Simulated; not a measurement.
# Mn4Sn2O8, r2SCAN: a self-consistent calculation at fixed positions

Program: an electronic-structure code (development build), plane waves with its own PAW datasets. The cell is a known structure type with other elements put in, at an estimated volume. It was generated, and needn't be a real material.

## Input

Lengths are in Å, energies in eV and positions fractional. Keys for the starting density, mixing and convergence are left out.

```yaml
crystal:
  lattice:
    - [0.0, 4.13799953, 4.13799953]
    - [4.13799953, 0.0, 4.13799953]
    - [4.13799953, 4.13799953, 0.0]
  atoms:
    - { symbol: Mn, position: [0.0, 0.0, 0.0] }
    - { symbol: Mn, position: [0.5, 0.0, 0.0] }
    - { symbol: Mn, position: [0.0, 0.0, 0.5] }
    - { symbol: Mn, position: [0.0, 0.5, 0.0] }
    - { symbol: Sn, position: [0.625, 0.625, 0.625] }
    - { symbol: Sn, position: [0.375, 0.375, 0.375] }
    - { symbol: O, position: [0.7498, 0.7498, 0.2506] }
    - { symbol: O, position: [0.2502, 0.7494, 0.2502] }
    - { symbol: O, position: [0.7498, 0.7498, 0.7498] }
    - { symbol: O, position: [0.7494, 0.2502, 0.2502] }
    - { symbol: O, position: [0.7498, 0.2506, 0.7498] }
    - { symbol: O, position: [0.2502, 0.2502, 0.7494] }
    - { symbol: O, position: [0.2506, 0.7498, 0.7498] }
    - { symbol: O, position: [0.2502, 0.2502, 0.2502] }
kpoints:
  mp_grid: { grid: [4, 4, 4], shift: [0.0, 0.0, 0.0] }
magnetization:
  spin_polarized: false
scf:
  occupations: { method: tetrahedron }
  lower_state_search: "off"
hamiltonian:
  pseudopotentials: { kind: paw }
  xc: r2scan
basis:
  ecutwfc: 500
```

## Result

- Free energy: -32232.1120 eV per cell, -2302.2937 eV per atom (its zero depends on the PAW datasets)
- Valence electrons: 136
- k-points at the start of the run: 8
- Spin: not polarised

Electrons near each atom are the smooth valence density's integral over a sphere (radii in Å: Mn 1.40, Sn 1.40, O 0.95). The spheres may overlap, only waves up to 11 Å⁻¹ are summed, and the values aren't ionic charges.

| Atom | Electrons |
|---|---|
| Mn 1 | 14.86 |
| Mn 2 | 14.86 |
| Mn 3 | 14.86 |
| Mn 4 | 14.86 |
| Sn 5 | 14.26 |
| Sn 6 | 14.26 |
| O 7 | 5.90 |
| O 8 | 5.90 |
| O 9 | 5.90 |
| O 10 | 5.90 |
| O 11 | 5.90 |
| O 12 | 5.90 |
| O 13 | 5.90 |
| O 14 | 5.90 |

Long-wave Fourier components of the smooth valence density, as its integral over the cell times exp(-iG·r), in electrons:

| h k l | d, Å | Re | Im |
|---|---|---|---|
| 0 0 1 | 4.778 | 10.2 | 0.00 |
| 0 1 0 | 4.778 | 10.2 | 0.00 |
| 1 0 0 | 4.778 | 10.2 | 0.00 |
| 1 1 1 | 4.778 | -10.2 | 0.00 |
| 0 1 -1 | 2.926 | 15.8 | 0.00 |
| 1 0 -1 | 2.926 | 15.8 | 0.00 |
| 1 1 2 | 2.926 | -15.8 | 0.00 |
| 1 2 1 | 2.926 | -15.8 | 0.00 |
| 1 -1 0 | 2.926 | 15.8 | 0.00 |
| 2 1 1 | 2.926 | -15.8 | 0.00 |
| 0 1 2 | 2.495 | 28.2 | 0.00 |
| 0 2 1 | 2.495 | 28.2 | 0.00 |
| 1 0 2 | 2.495 | 28.2 | 0.00 |
| 1 1 -1 | 2.495 | -28.2 | 0.00 |

This state isn't known to be the ground state.
